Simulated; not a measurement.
# Li4S2O8, r2SCAN: a self-consistent calculation at fixed positions

Program: an electronic-structure code (development build), plane waves with its own PAW datasets. The cell is disordered. It was generated, and needn't be a real material.

## Input

Lengths are in Å, energies in eV and positions fractional. Keys for the starting density, mixing and convergence are left out.

```yaml
crystal:
  lattice:
    - [3.841672, 0.931469, 0.322827]
    - [-0.422485, 5.745115, -0.58374]
    - [0.458512, -0.402682, 6.34137]
  atoms:
    - { symbol: Li, position: [0.486984, 0.192645, 0.637837] }
    - { symbol: Li, position: [0.144531, 0.958871, 0.37351] }
    - { symbol: Li, position: [0.722414, 0.299156, 0.263519] }
    - { symbol: Li, position: [0.118923, 0.801288, 0.768069] }
    - { symbol: S, position: [0.660042, 0.760533, 0.497505] }
    - { symbol: S, position: [0.945348, 0.432194, 0.598364] }
    - { symbol: O, position: [0.515067, 0.64376, 0.179952] }
    - { symbol: O, position: [0.35083, 0.487191, 0.958032] }
    - { symbol: O, position: [0.003193, 0.71058, 0.112109] }
    - { symbol: O, position: [0.627668, 0.671153, 0.849782] }
    - { symbol: O, position: [0.951064, 0.185344, 0.795523] }
    - { symbol: O, position: [0.65647, 0.914018, 0.056708] }
    - { symbol: O, position: [0.49538, 0.184486, 0.977912] }
    - { symbol: O, position: [0.854711, 0.460777, 0.978954] }
kpoints:
  mp_grid: { grid: [5, 3, 3], shift: [0.5, 0.5, 0.5] }
magnetization:
  spin_polarized: false
scf:
  occupations: { method: gaussian, width: 0.1229 }
  lower_state_search: "off"
hamiltonian:
  pseudopotentials: { kind: paw }
  xc: r2scan
basis:
  ecutwfc: 500
```

## Result

- Free energy: -7150.0849 eV per cell, -510.7203 eV per atom (its zero depends on the PAW datasets)
- Energy extrapolated to zero smearing: -7150.0568 eV per cell
- Valence electrons: 72
- k-points at the start of the run: 23
- Spin: not polarised

Electrons near each atom are the smooth valence density's integral over a sphere (radii in Å: Li 1.40, S 1.32, O 0.95). The spheres may overlap, only waves up to 11 Å⁻¹ are summed, and the values aren't ionic charges.

| Atom | Electrons |
|---|---|
| Li 1 | 3.06 |
| Li 2 | 2.79 |
| Li 3 | 2.78 |
| Li 4 | 2.95 |
| S 5 | 5.33 |
| S 6 | 5.41 |
| O 7 | 5.45 |
| O 8 | 5.40 |
| O 9 | 5.44 |
| O 10 | 5.47 |
| O 11 | 5.49 |
| O 12 | 5.39 |
| O 13 | 5.40 |
| O 14 | 5.43 |

Long-wave Fourier components of the smooth valence density, as the integral over the cell of the density times exp(-iG·r), in electrons:

| h k l | d, Å | Re | Im |
|---|---|---|---|
| 0 0 1 | 6.192 | 20.8 | 5.16 |
| 0 1 0 | 5.613 | -9.58 | 6.47 |
| 0 1 -1 | 4.628 | -14.6 | 2.63 |
| 1 0 0 | 3.864 | -4.44 | 12.2 |
| 0 1 1 | 3.808 | 2.43 | 0.79 |
| 1 0 1 | 3.554 | -6.30 | 7.26 |
| 1 1 0 | 3.492 | -3.05 | -3.80 |
| 0 0 2 | 3.096 | 7.80 | -1.33 |
| 1 1 1 | 3.082 | 2.03 | 4.97 |
| 1 0 -1 | 3.058 | -5.51 | -0.20 |
| 1 1 -1 | 3.004 | -4.86 | 7.37 |
| 0 1 -2 | 2.964 | -7.89 | -0.66 |
| 1 -1 0 | 2.943 | 1.23 | 1.09 |
| 1 -1 1 | 2.930 | -2.23 | 1.50 |

This state isn't known to be the ground state.
